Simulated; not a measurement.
# CH4, a composed functional: a self-consistent calculation at fixed positions

Program: an electronic-structure code (development build), plane waves with its own PAW datasets. The system is an isolated atom, molecule or cluster in a periodic box.

## Input

Lengths are in Å, energies in eV and positions fractional. Keys for the starting density, mixing and convergence are left out.

```yaml
crystal:
  lattice:
    - [11.301718, 0.0, 0.0]
    - [0.0, 11.060142, 0.0]
    - [0.0, 0.0, 11.611275]
  atoms:
    - { symbol: C, position: [0.504736849, 0.532205129, 0.513097278], spin: 1.0 }
    - { symbol: H, position: [0.51459312, 0.434759737, 0.513593096] }
    - { symbol: H, position: [0.421944683, 0.561420134, 0.553853748] }
    - { symbol: H, position: [0.578055317, 0.565240263, 0.567156516] }
    - { symbol: H, position: [0.517680819, 0.562978143, 0.432843484] }
kpoints:
  mp_grid: { grid: [1, 1, 1], shift: [0, 0, 0] }
magnetization:
  spin_polarized: true
scf:
  occupations: { method: gaussian, width: 0.0535 }
hamiltonian:
  pseudopotentials: { kind: paw }
  xc: { exchange: pbesol, correlation: pbesol, exx: { coeff: 0.394 } }
basis:
  ecutwfc: 420
total_charge: -1
```

## Result

- Free energy: -314.7111 eV per cell, -62.9422 eV per atom (its zero depends on the PAW datasets)
- Valence electrons: 9
- k-points at the start of the run: 1
- Spin: collinear, with every site's spin moment under 0.01 μB

Electrons near each atom are the smooth valence density's integral over a sphere (radii in Å: C 1.06, H 0.66). The spheres may overlap, only waves up to 11 Å⁻¹ are summed, and the values aren't ionic charges.

| Atom | Electrons |
|---|---|
| C 1 | 4.70 |
| H 2 | 0.88 |
| H 3 | 0.86 |
| H 4 | 0.86 |
| H 5 | 0.99 |

Long-wave Fourier components of the smooth valence density, as its integral over the cell times exp(-iG·r), in electrons:

| h k l | d, Å | Re | Im |
|---|---|---|---|
| 0 0 1 | 11.611 | -7.47 | 0.72 |
| 1 0 0 | 11.302 | -7.46 | 0.31 |
| 0 1 0 | 11.060 | -7.31 | 1.51 |
| 1 0 1 | 8.099 | 7.02 | -0.90 |
| 1 0 -1 | 8.099 | 7.05 | 0.35 |
| 0 1 1 | 8.008 | 6.74 | -2.04 |
| 0 1 -1 | 8.008 | 7.04 | -0.72 |
| 1 1 0 | 7.905 | 6.83 | -1.65 |
| 1 -1 0 | 7.905 | 6.92 | 1.10 |
| 1 1 1 | 6.534 | -6.31 | 2.08 |
| 1 1 -1 | 6.534 | -6.58 | 0.94 |
| 1 -1 1 | 6.534 | -6.62 | -0.44 |
| 1 -1 -1 | 6.534 | -6.40 | -1.59 |
| 0 0 2 | 5.806 | 6.22 | -1.27 |

This state isn't known to be the ground state.
